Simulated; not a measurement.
# CoO2H, PBE: a self-consistent calculation at fixed positions

Program: an electronic-structure code (development build), plane waves with its own PAW datasets. The cell is strained, with displaced atoms. It was generated, and needn't be a real material.

## Input

Lengths are in Å, energies in eV and positions fractional. Keys for the starting density, mixing and convergence are left out.

```yaml
crystal:
  lattice:
    - [2.956096, -0.016095, 0.00726]
    - [-1.491986, 2.405561, 0.03007]
    - [-1.471371, 0.86791, 4.56489]
  atoms:
    - { symbol: Co, position: [0.991916, 0.996034, 0.031837] }
    - { symbol: O, position: [0.337604, 0.607916, 0.204424] }
    - { symbol: O, position: [0.515962, 0.376918, 0.76163] }
    - { symbol: H, position: [0.464322, 0.453094, 0.495369] }
kpoints:
  mp_grid: { grid: [7, 8, 4], shift: [0.5, 0.0, 0.5] }
magnetization:
  spin_polarized: false
scf:
  occupations: { method: fermi_dirac }
  lower_state_search: "off"
hamiltonian:
  pseudopotentials: { kind: paw }
  xc: pbe
basis:
  ecutwfc: 420
```

## Result

- Free energy: -6275.0805 eV per cell, -1568.7701 eV per atom (its zero depends on the PAW datasets)
- Energy extrapolated to zero smearing: -6275.0751 eV per cell
- Valence electrons: 30
- k-points at the start of the run: 112
- Spin: not polarised

Electrons near each atom are the smooth valence density's integral over a sphere (radii in Å: Co 1.39, O 0.95, H 0.66). The spheres may overlap, only waves up to 11 Å⁻¹ are summed, and the values aren't ionic charges.

| Atom | Electrons |
|---|---|
| Co 1 | 17.89 |
| O 2 | 5.82 |
| O 3 | 5.67 |
| H 4 | 0.70 |

Long-wave Fourier components of the smooth valence density, as the integral over the cell of the density times exp(-iG·r), in electrons:

| h k l | d, Å | Re | Im |
|---|---|---|---|
| 0 0 1 | 4.556 | 15.4 | -2.64 |
| 1 -1 -1 | 2.491 | 4.02 | 0.50 |
| 1 0 0 | 2.471 | 4.97 | -2.42 |
| 1 -1 0 | 2.364 | 13.1 | 1.11 |
| 0 1 0 | 2.350 | 5.04 | -0.07 |
| 1 0 -1 | 2.337 | 13.3 | 3.70 |
| 0 1 1 | 2.281 | 14.4 | -1.16 |
| 0 0 2 | 2.278 | 3.61 | -5.53 |
| 1 -1 -2 | 2.042 | 5.59 | 3.27 |
| 1 0 1 | 2.038 | 6.40 | -3.61 |
| 0 1 -1 | 1.937 | 4.87 | 2.40 |
| 1 -1 1 | 1.847 | 13.1 | 1.05 |
| 1 0 -2 | 1.829 | 12.6 | 5.05 |
| 0 1 2 | 1.827 | 12.6 | -2.09 |

This state isn't known to be the ground state. Spin polarisation was switched off, and a magnetic state may lie much lower.
